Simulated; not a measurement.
# Sr2TaMgO6, r2SCAN: a self-consistent calculation at fixed positions

Program: an electronic-structure code (development build), plane waves with its own PAW datasets. The cell is a known structure type with other elements put in, at an estimated volume. It was generated, and needn't be a real material.

## Input

Lengths are in Å, energies in eV and positions fractional. Keys for the starting density, mixing and convergence are left out.

```yaml
crystal:
  lattice:
    - [-0.00145, 5.530932, 0.0]
    - [5.529612, 0.0, 0.0]
    - [2.764766, 2.763952, -3.933965]
  atoms:
    - { symbol: Sr, position: [0.25154, 0.7515, 0.4998] }
    - { symbol: Sr, position: [0.74846, 0.2485, 0.5002] }
    - { symbol: Ta, position: [0.0, 0.0, 0.0] }
    - { symbol: Mg, position: [0.5, 0.5, 0.0] }
    - { symbol: O, position: [0.23148, 0.2408, 0.50606] }
    - { symbol: O, position: [0.76852, 0.7592, 0.49394] }
    - { symbol: O, position: [0.2188, 0.25862, 0.01536] }
    - { symbol: O, position: [0.7812, 0.74138, 0.98464] }
    - { symbol: O, position: [0.26686, 0.77728, 0.0164] }
    - { symbol: O, position: [0.73314, 0.22272, 0.9836] }
kpoints:
  mp_grid: { grid: [4, 4, 5], shift: [0.5, 0.5, 0.5] }
magnetization:
  spin_polarized: false
scf:
  occupations: { method: fermi_dirac }
  lower_state_search: "off"
hamiltonian:
  pseudopotentials: { kind: paw }
  xc: r2scan
basis:
  ecutwfc: 500
```

## Result

- Free energy: -22406.6164 eV per cell, -2240.6616 eV per atom (its zero depends on the PAW datasets)
- Energy extrapolated to zero smearing: -22406.5249 eV per cell
- Valence electrons: 79
- k-points at the start of the run: 40
- Spin: not polarised

Electrons near each atom are the smooth valence density's integral over a sphere (radii in Å: Sr 1.40, Ta 1.40, Mg 1.40, O 0.95). The spheres may overlap, only waves up to 11 Å⁻¹ are summed, and the values aren't ionic charges.

| Atom | Electrons |
|---|---|
| Sr 1 | 8.06 |
| Sr 2 | 8.06 |
| Ta 3 | 12.43 |
| Mg 4 | 10.23 |
| O 5 | 5.78 |
| O 6 | 5.78 |
| O 7 | 5.79 |
| O 8 | 5.79 |
| O 9 | 5.79 |
| O 10 | 5.79 |

Long-wave Fourier components of the smooth valence density, as its integral over the cell times exp(-iG·r), in electrons:

| h k l | d, Å | Re | Im |
|---|---|---|---|
| 1 0 0 | 4.526 | 2.92 | 0.00 |
| 0 1 1 | 4.524 | 1.80 | 0.00 |
| 1 0 1 | 4.524 | -1.12 | 0.00 |
| 0 1 0 | 4.524 | 2.83 | 0.00 |
| 0 0 1 | 3.934 | 14.4 | 0.00 |
| 1 -1 0 | 3.911 | 14.1 | 0.00 |
| 1 1 1 | 3.910 | 13.6 | 0.00 |
| 1 -1 -1 | 2.774 | 12.2 | 0.00 |
| 1 1 0 | 2.773 | 12.4 | 0.00 |
| 1 -1 1 | 2.773 | 12.5 | 0.00 |
| 1 1 2 | 2.773 | 11.6 | 0.00 |
| 2 0 1 | 2.765 | 13.2 | 0.00 |
| 0 2 1 | 2.765 | 13.5 | 0.00 |
| 1 0 -1 | 2.370 | -0.57 | 0.00 |

This state isn't known to be the ground state.
